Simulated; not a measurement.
# Ba3Cd2As4, a composed functional: a self-consistent calculation at fixed positions

Program: an electronic-structure code (development build), plane waves with its own PAW datasets. The cell is strained, with displaced atoms. It was generated, and needn't be a real material.

## Input

Lengths are in Å, energies in eV and positions fractional. Keys for the starting density, mixing and convergence are left out.

```yaml
crystal:
  lattice:
    - [0.008053, 4.572612, 0.011226]
    - [8.464811, -2.271373, -0.03607]
    - [2.772461, -0.011617, -6.752579]
  atoms:
    - { symbol: Ba, position: [0.131947, 0.281609, 0.424152] }
    - { symbol: Ba, position: [0.858537, 0.713943, 0.575038] }
    - { symbol: Ba, position: [0.002519, 0.001753, 0.990955] }
    - { symbol: Cd, position: [0.331535, 0.663713, 0.969171] }
    - { symbol: Cd, position: [0.669174, 0.34431, 0.023363] }
    - { symbol: As, position: [0.207354, 0.407397, 0.816585] }
    - { symbol: As, position: [0.778643, 0.583254, 0.199712] }
    - { symbol: As, position: [0.504468, 0.990616, 0.670647] }
    - { symbol: As, position: [0.512424, 0.011085, 0.32055] }
kpoints:
  mp_grid: { grid: [3, 1, 2], shift: [0, 0, 0] }
magnetization:
  spin_polarized: false
scf:
  occupations: { method: cold, width: 0.014 }
hamiltonian:
  pseudopotentials: { kind: paw }
  xc: { exchange: pbesol, correlation: pbesol, exx: { coeff: 0.183 } }
basis:
  ecutwfc: 420
```

## Result

The hybrid ran on the mesh above. Its free energy and density were then corrected to a 4×3×3 mesh, by adding the change that a PBEsol run showed between the two meshes.

- Free energy: -53351.0540 eV per cell, -5927.8949 eV per atom (its zero depends on the PAW datasets)
- Valence electrons: 130
- k-points at the start of the run: 4
- Spin: not polarised

Electrons near each atom are the smooth valence density's integral over a sphere (radii in Å: Ba 1.40, Cd 1.40, As 1.40). The spheres may overlap, only waves up to 11 Å⁻¹ are summed, and the values aren't ionic charges.

| Atom | Electrons |
|---|---|
| Ba 1 | 7.36 |
| Ba 2 | 7.35 |
| Ba 3 | 7.39 |
| Cd 4 | 18.75 |
| Cd 5 | 18.79 |
| As 6 | 14.10 |
| As 7 | 14.07 |
| As 8 | 14.09 |
| As 9 | 14.07 |

Long-wave Fourier components of the smooth valence density, as its integral over the cell times exp(-iG·r), in electrons:

| h k l | d, Å | Re | Im |
|---|---|---|---|
| 0 1 0 | 7.823 | -11.2 | -0.49 |
| 0 0 1 | 6.742 | 27.3 | 0.37 |
| 0 1 1 | 6.481 | -29.7 | -0.09 |
| 1 0 0 | 4.395 | -21.6 | 1.72 |
| 1 -1 0 | 4.383 | -19.2 | 1.04 |
| 0 1 -1 | 4.349 | -29.0 | -0.93 |
| 0 2 1 | 4.141 | -22.1 | 0.39 |
| 0 2 0 | 3.911 | 16.4 | 0.67 |
| 1 -1 -1 | 3.879 | 20.9 | 0.23 |
| 1 0 1 | 3.869 | 19.7 | -0.79 |
| 0 1 2 | 3.645 | -3.07 | -2.16 |
| 1 0 -1 | 3.520 | -25.1 | -2.46 |
| 1 -1 1 | 3.500 | -23.0 | -0.24 |
| 1 1 0 | 3.447 | -11.0 | -1.08 |

This state isn't known to be the ground state.
